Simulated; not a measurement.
# Si2Ag2Gd, PBE: a self-consistent calculation at fixed positions

Program: an electronic-structure code (development build), plane waves with its own PAW datasets. The cell is disordered. It was generated, and needn't be a real material.

## Input

Lengths are in Å, energies in eV and positions fractional. Keys for the starting density, mixing and convergence are left out.

```yaml
crystal:
  lattice:
    - [5.034986, 1.053809, -1.254987]
    - [-0.719561, 4.284626, 2.868346]
    - [0.055402, -0.859759, 4.108459]
  atoms:
    - { symbol: Si, position: [0.680947, 0.838696, 0.0113] }
    - { symbol: Si, position: [0.483099, 0.253848, 0.259253] }
    - { symbol: Ag, position: [0.927177, 0.447304, 0.987722] }
    - { symbol: Ag, position: [0.435925, 0.606229, 0.537729] }
    - { symbol: Gd, position: [0.150754, 0.041329, 0.746871] }
kpoints:
  mp_grid: { grid: [4, 4, 5], shift: [0.5, 0.5, 0.0] }
magnetization:
  spin_polarized: false
scf:
  occupations: { method: fermi_dirac }
  lower_state_search: "off"
hamiltonian:
  pseudopotentials: { kind: paw }
  xc: pbe
basis:
  ecutwfc: 420
```

## Result

- Free energy: -25777.5930 eV per cell, -5155.5186 eV per atom (its zero depends on the PAW datasets)
- Energy extrapolated to zero smearing: -25777.1607 eV per cell
- Valence electrons: 64
- k-points at the start of the run: 40
- Spin: not polarised

Electrons near each atom are the smooth valence density's integral over a sphere (radii in Å: Si 1.40, Ag 1.40, Gd 1.40). The spheres may overlap, only waves up to 11 Å⁻¹ are summed, and the values aren't ionic charges.

| Atom | Electrons |
|---|---|
| Si 1 | 3.15 |
| Si 2 | 3.12 |
| Ag 3 | 18.10 |
| Ag 4 | 18.15 |
| Gd 5 | 15.91 |

Long-wave Fourier components of the smooth valence density, as its integral over the cell times exp(-iG·r), in electrons:

| h k l | d, Å | Re | Im |
|---|---|---|---|
| 1 0 0 | 5.113 | 4.41 | -8.92 |
| 0 1 0 | 4.839 | -12.8 | 0.70 |
| 0 0 1 | 3.786 | 1.87 | 15.1 |
| 0 1 1 | 3.689 | -1.99 | -3.51 |
| 1 -1 0 | 3.519 | 3.07 | 2.63 |
| 1 1 0 | 3.510 | 6.08 | -22.9 |
| 1 0 -1 | 3.471 | 13.9 | 6.64 |
| 1 -1 -1 | 3.400 | -22.7 | -21.2 |
| 1 0 1 | 2.741 | 29.1 | 15.1 |
| 1 1 1 | 2.702 | -8.82 | 0.51 |
| 0 1 -1 | 2.569 | -2.22 | -15.6 |
| 2 0 0 | 2.556 | 11.7 | 7.96 |
| 0 2 1 | 2.480 | 11.9 | 26.6 |
| 1 1 -1 | 2.462 | -27.7 | -9.62 |

This state isn't known to be the ground state.
